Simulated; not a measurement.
# HfNiSn, PBE: a self-consistent calculation at fixed positions

Program: an electronic-structure code (development build), plane waves with its own PAW datasets. The cell matches entry 1538590 of the Crystallography Open Database, at 0.995 times its volume per atom.

## Input

Lengths are in Å, energies in eV and positions fractional. Keys for the starting density, mixing and convergence are left out.

```yaml
crystal:
  lattice:
    - [0.0, 3.03642, 3.03642]
    - [3.03642, 0.0, 3.03642]
    - [3.03642, 3.03642, 0.0]
  atoms:
    - { symbol: Hf, position: [0.0, 0.0, 0.0] }
    - { symbol: Ni, position: [0.5, 0.5, 0.5] }
    - { symbol: Sn, position: [0.25, 0.25, 0.25] }
kpoints:
  mp_grid: { grid: [5, 5, 5], shift: [0.0, 0.0, 0.0] }
magnetization:
  spin_polarized: false
scf:
  occupations: { method: fermi_dirac }
  lower_state_search: "off"
hamiltonian:
  pseudopotentials: { kind: paw }
  xc: pbe
basis:
  ecutwfc: 420
```

## Result

- Free energy: -27584.4267 eV per cell, -9194.8089 eV per atom (its zero depends on the PAW datasets)
- Energy extrapolated to zero smearing: -27584.4106 eV per cell
- Valence electrons: 58
- k-points at the start of the run: 10
- Spin: not polarised

Electrons near each atom are the smooth valence density's integral over a sphere (radii in Å: Hf 1.40, Ni 1.38, Sn 1.40). The spheres may overlap, only waves up to 11 Å⁻¹ are summed, and the values aren't ionic charges.

| Atom | Electrons |
|---|---|
| Hf 1 | 24.11 |
| Ni 2 | 17.66 |
| Sn 3 | 12.96 |

Long-wave Fourier components of the smooth valence density, as its integral over the cell times exp(-iG·r), in electrons:

| h k l | d, Å | Re | Im |
|---|---|---|---|
| 1 1 1 | 3.506 | 4.42 | 9.23 |
| 0 0 1 | 3.506 | 4.42 | -9.23 |
| 0 1 0 | 3.506 | 4.42 | -9.23 |
| 1 0 0 | 3.506 | 4.42 | -9.23 |
| 0 1 1 | 3.036 | 22.9 | 0.00 |
| 1 0 1 | 3.036 | 22.9 | 0.00 |
| 1 1 0 | 3.036 | 22.9 | 0.00 |
| 1 2 1 | 2.147 | 29.9 | 0.00 |
| 2 1 1 | 2.147 | 29.9 | 0.00 |
| 0 1 -1 | 2.147 | 29.9 | 0.00 |
| 1 0 -1 | 2.147 | 29.9 | 0.00 |
| 1 1 2 | 2.147 | 29.9 | 0.00 |
| 1 -1 0 | 2.147 | 29.9 | 0.00 |
| 1 2 2 | 1.831 | 1.22 | -4.50 |

This state isn't known to be the ground state.
